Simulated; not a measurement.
# Ge2Ca4, a composed functional: a self-consistent calculation at fixed positions

Program: an electronic-structure code (development build), plane waves with its own PAW datasets. The cell matches entry 1535808 of the Crystallography Open Database, at 1.039 times its volume per atom.

## Input

Lengths are in Å, energies in eV and positions fractional. Keys for the starting density, mixing and convergence are left out.

```yaml
crystal:
  lattice:
    - [2.7891, 4.830861, 0.0]
    - [-2.7891, 4.830861, 0.0]
    - [0.0, 0.0, 7.263715]
  atoms:
    - { symbol: Ge, position: [0.3333, 0.3334, 0.276] }
    - { symbol: Ge, position: [0.6666, 0.6667, 0.776] }
    - { symbol: Ca, position: [0.0, 0.0, 0.028] }
    - { symbol: Ca, position: [0.0, 0.0, 0.528] }
    - { symbol: Ca, position: [0.3333, 0.3334, 0.796] }
    - { symbol: Ca, position: [0.6666, 0.6667, 0.296] }
kpoints:
  mp_grid: { grid: [4, 4, 3], shift: [0.0, 0.0, 0.5] }
magnetization:
  spin_polarized: false
scf:
  occupations: { method: fermi_dirac }
  lower_state_search: "off"
hamiltonian:
  pseudopotentials: { kind: paw }
  xc: { exchange: r2scan, correlation: pbe }
basis:
  ecutwfc: 500
```

## Result

- Free energy: -15894.5557 eV per cell, -2649.0926 eV per atom (its zero depends on the PAW datasets)
- Energy extrapolated to zero smearing: -15894.5467 eV per cell
- Valence electrons: 68
- k-points at the start of the run: 17
- Spin: not polarised

Electrons near each atom are the smooth valence density's integral over a sphere (radii in Å: Ge 1.40, Ca 1.40). The spheres may overlap, only waves up to 11 Å⁻¹ are summed, and the values aren't ionic charges.

| Atom | Electrons |
|---|---|
| Ge 1 | 12.71 |
| Ge 2 | 12.71 |
| Ca 3 | 8.29 |
| Ca 4 | 8.29 |
| Ca 5 | 8.33 |
| Ca 6 | 8.33 |

Long-wave Fourier components of the smooth valence density, as the integral over the cell of the density times exp(-iG·r), in electrons:

| h k l | d, Å | Re | Im |
|---|---|---|---|
| 0 1 0 | 4.831 | -4.65 | 0.01 |
| 1 0 0 | 4.831 | -4.65 | -0.01 |
| 1 1 0 | 4.831 | -4.64 | 0.00 |
| 0 1 1 | 4.022 | -8.04 | -0.17 |
| 0 1 -1 | 4.022 | 8.04 | -0.18 |
| 1 0 1 | 4.022 | -8.04 | -0.18 |
| 1 0 -1 | 4.022 | 8.04 | -0.17 |
| 1 1 1 | 4.022 | 8.04 | 0.17 |
| 1 1 -1 | 4.022 | -8.04 | 0.17 |
| 0 0 2 | 3.632 | -19.1 | 9.49 |
| 0 1 2 | 2.903 | 23.5 | -9.69 |
| 0 1 -2 | 2.903 | 23.5 | 9.68 |
| 1 0 2 | 2.903 | 23.5 | -9.68 |
| 1 0 -2 | 2.903 | 23.5 | 9.69 |

This state isn't known to be the ground state.
